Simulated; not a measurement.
# O2N2La2Co2, revPBE: a self-consistent calculation at fixed positions

Program: an electronic-structure code (development build), plane waves with its own PAW datasets. The cell is a known structure type with other elements put in, at an estimated volume. It was generated, and needn't be a real material.

## Input

Lengths are in Å, energies in eV and positions fractional. Keys for the starting density, mixing and convergence are left out.

```yaml
crystal:
  lattice:
    - [3.697323, 0.0, 0.0]
    - [0.0, 3.697323, 0.0]
    - [0.0, 0.0, 7.88031]
  atoms:
    - { symbol: O, position: [0.25, 0.75, 0.0] }
    - { symbol: O, position: [0.75, 0.25, 0.0] }
    - { symbol: "N", position: [0.25, 0.25, 0.661] }
    - { symbol: "N", position: [0.75, 0.75, 0.339] }
    - { symbol: La, position: [0.25, 0.25, 0.1478] }
    - { symbol: La, position: [0.75, 0.75, 0.8522] }
    - { symbol: Co, position: [0.25, 0.75, 0.5] }
    - { symbol: Co, position: [0.75, 0.25, 0.5] }
kpoints:
  mp_grid: { grid: [5, 5, 3], shift: [0.0, 0.0, 0.0] }
magnetization:
  spin_polarized: false
scf:
  occupations: { method: fermi_dirac, width: 0.1044 }
  lower_state_search: "off"
hamiltonian:
  pseudopotentials: { kind: paw }
  xc: revpbe
basis:
  ecutwfc: 420
```

## Result

- Free energy: -24683.9649 eV per cell, -3085.4956 eV per atom (its zero depends on the PAW datasets)
- Energy extrapolated to zero smearing: -24683.8376 eV per cell
- Valence electrons: 78
- k-points at the start of the run: 12
- Spin: not polarised

Electrons near each atom are the smooth valence density's integral over a sphere (radii in Å: O 0.95, N 1.02, La 1.40, Co 1.39). The spheres may overlap, only waves up to 11 Å⁻¹ are summed, and the values aren't ionic charges.

| Atom | Electrons |
|---|---|
| O 1 | 5.92 |
| O 2 | 5.92 |
| N 3 | 4.55 |
| N 4 | 4.55 |
| La 5 | 8.66 |
| La 6 | 8.66 |
| Co 7 | 16.54 |
| Co 8 | 16.54 |

Long-wave Fourier components of the smooth valence density, as its integral over the cell times exp(-iG·r), in electrons:

| h k l | d, Å | Re | Im |
|---|---|---|---|
| 0 0 1 | 7.880 | -14.6 | 0.00 |
| 0 0 2 | 3.940 | 31.6 | 0.00 |
| 0 1 1 | 3.347 | -1.57 | 0.00 |
| 0 1 -1 | 3.347 | 1.57 | 0.00 |
| 1 0 1 | 3.347 | -1.57 | 0.00 |
| 1 0 -1 | 3.347 | 1.57 | 0.00 |
| 0 1 2 | 2.696 | -11.9 | 0.00 |
| 0 1 -2 | 2.696 | 11.9 | 0.00 |
| 1 0 2 | 2.696 | -11.9 | 0.00 |
| 1 0 -2 | 2.696 | 11.9 | 0.00 |
| 0 0 3 | 2.627 | -15.1 | 0.00 |
| 1 1 0 | 2.614 | 19.3 | 0.00 |
| 1 -1 0 | 2.614 | -19.3 | 0.00 |
| 1 1 1 | 2.481 | -15.0 | 0.00 |

This state isn't known to be the ground state.
